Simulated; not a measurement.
# Li2O8P2Ni2, PBE: a self-consistent calculation at fixed positions

Program: an electronic-structure code (development build), plane waves with its own PAW datasets. The cell is disordered. It was generated, and needn't be a real material.

## Input

Lengths are in Å, energies in eV and positions fractional. Keys for the starting density, mixing and convergence are left out.

```yaml
crystal:
  lattice:
    - [4.144959, -1.141991, -2.854439]
    - [0.10842, 5.82167, -0.157164]
    - [1.632255, 0.645951, 4.837969]
  atoms:
    - { symbol: Li, position: [0.425176, 0.066727, 0.014394] }
    - { symbol: Li, position: [0.546955, 0.023393, 0.554169] }
    - { symbol: O, position: [0.796674, 0.935642, 0.977088] }
    - { symbol: O, position: [0.743501, 0.728183, 0.513678] }
    - { symbol: O, position: [0.280019, 0.702099, 0.673817] }
    - { symbol: O, position: [0.183941, 0.25897, 0.253165] }
    - { symbol: P, position: [0.597241, 0.418973, 0.307189] }
    - { symbol: P, position: [0.982236, 0.259075, 0.836355] }
    - { symbol: O, position: [0.883638, 0.711194, 0.240263] }
    - { symbol: O, position: [0.169021, 0.136135, 0.585436] }
    - { symbol: O, position: [0.012549, 0.891196, 0.769387] }
    - { symbol: O, position: [0.863636, 0.997957, 0.338751] }
    - { symbol: Ni, position: [0.609083, 0.483986, 0.82179] }
    - { symbol: Ni, position: [0.200373, 0.625755, 0.078288] }
kpoints:
  mp_grid: { grid: [4, 3, 4], shift: [0.0, 0.5, 0.0] }
magnetization:
  spin_polarized: false
scf:
  occupations: { method: fermi_dirac }
  lower_state_search: "off"
hamiltonian:
  pseudopotentials: { kind: paw }
  xc: pbe
basis:
  ecutwfc: 420
```

## Result

- Free energy: -18111.2169 eV per cell, -1293.6583 eV per atom (its zero depends on the PAW datasets)
- Energy extrapolated to zero smearing: -18111.0513 eV per cell
- Valence electrons: 100
- k-points at the start of the run: 26
- Spin: not polarised

Electrons near each atom are the smooth valence density's integral over a sphere (radii in Å: Li 1.40, O 0.95, P 1.39, Ni 1.38). The spheres may overlap, only waves up to 11 Å⁻¹ are summed, and the values aren't ionic charges.

| Atom | Electrons |
|---|---|
| Li 1 | 2.92 |
| Li 2 | 3.00 |
| O 3 | 5.44 |
| O 4 | 5.45 |
| O 5 | 5.38 |
| O 6 | 5.48 |
| P 7 | 4.48 |
| P 8 | 4.42 |
| O 9 | 5.43 |
| O 10 | 5.43 |
| O 11 | 5.41 |
| O 12 | 5.38 |
| Ni 13 | 17.32 |
| Ni 14 | 17.33 |

Long-wave Fourier components of the smooth valence density, as its integral over the cell times exp(-iG·r), in electrons:

| h k l | d, Å | Re | Im |
|---|---|---|---|
| 0 1 0 | 5.709 | -12.4 | 15.3 |
| 0 0 1 | 4.914 | 12.7 | 6.07 |
| 1 0 0 | 4.864 | 6.37 | -0.54 |
| 1 0 -1 | 4.072 | 6.89 | 5.64 |
| 1 -1 0 | 4.055 | 16.5 | -2.11 |
| 0 1 1 | 3.826 | -13.2 | 2.02 |
| 1 -1 -1 | 3.650 | -22.3 | -4.52 |
| 0 1 -1 | 3.630 | -15.0 | 9.93 |
| 1 1 0 | 3.428 | 13.8 | 10.4 |
| 1 1 -1 | 3.058 | -4.40 | -4.01 |
| 1 0 1 | 3.056 | -6.89 | -17.6 |
| 0 2 0 | 2.855 | 7.04 | -12.9 |
| 1 -1 1 | 2.780 | 0.46 | 8.72 |
| 1 -2 0 | 2.666 | 6.90 | 17.9 |

This state isn't known to be the ground state.
